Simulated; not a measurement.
# OBa, PBE: a self-consistent calculation at fixed positions

Program: an electronic-structure code (development build), plane waves with its own PAW datasets. The system is an isolated atom, molecule or cluster in a periodic box.

## Input

Lengths are in Å, energies in eV and positions fractional. Keys for the starting density, mixing and convergence are left out.

```yaml
crystal:
  lattice:
    - [6.906791, 0.0, 0.0]
    - [0.0, 8.575868, 0.0]
    - [0.0, 0.0, 9.427429]
  atoms:
    - { symbol: O, position: [0.031315, 0.899813, 0.395639] }
    - { symbol: Ba, position: [0.988046, 0.838819, 0.995362] }
kpoints:
  mp_grid: { grid: [1, 1, 1], shift: [0.0, 0.0, 0.0] }
magnetization:
  spin_polarized: false
scf:
  occupations: { method: fermi_dirac }
  lower_state_search: "off"
hamiltonian:
  pseudopotentials: { kind: paw }
  xc: pbe
basis:
  ecutwfc: 420
```

## Result

- Free energy: -6511.1890 eV per cell, -3255.5945 eV per atom (its zero depends on the PAW datasets)
- Energy extrapolated to zero smearing: -6510.9960 eV per cell
- Valence electrons: 16
- k-points at the start of the run: 1
- Spin: not polarised

Electrons near each atom are the smooth valence density's integral over a sphere (radii in Å: O 0.95, Ba 1.40). The spheres may overlap, only waves up to 11 Å⁻¹ are summed, and the values aren't ionic charges.

| Atom | Electrons |
|---|---|
| O 1 | 5.22 |
| Ba 2 | 7.21 |

Long-wave Fourier components of the smooth valence density, as its integral over the cell times exp(-iG·r), in electrons:

| h k l | d, Å | Re | Im |
|---|---|---|---|
| 0 0 1 | 9.427 | 3.25 | -3.65 |
| 0 1 0 | 8.576 | 9.29 | 10.5 |
| 1 0 0 | 6.907 | 13.1 | -0.65 |
| 0 1 1 | 6.344 | 1.95 | 0.42 |
| 0 1 -1 | 6.344 | -2.03 | 6.18 |
| 1 0 1 | 5.572 | 1.23 | -1.97 |
| 1 0 -1 | 5.572 | 2.67 | 4.75 |
| 1 1 0 | 5.379 | 8.19 | 8.05 |
| 1 -1 0 | 5.379 | 7.67 | -9.37 |
| 0 0 2 | 4.714 | 7.43 | 5.79 |
| 1 1 1 | 4.672 | 0.02 | 0.27 |
| 1 1 -1 | 4.672 | -2.57 | 6.32 |
| 1 -1 1 | 4.672 | -1.91 | -3.68 |
| 1 -1 -1 | 4.672 | 2.85 | 0.76 |

This state isn't known to be the ground state.
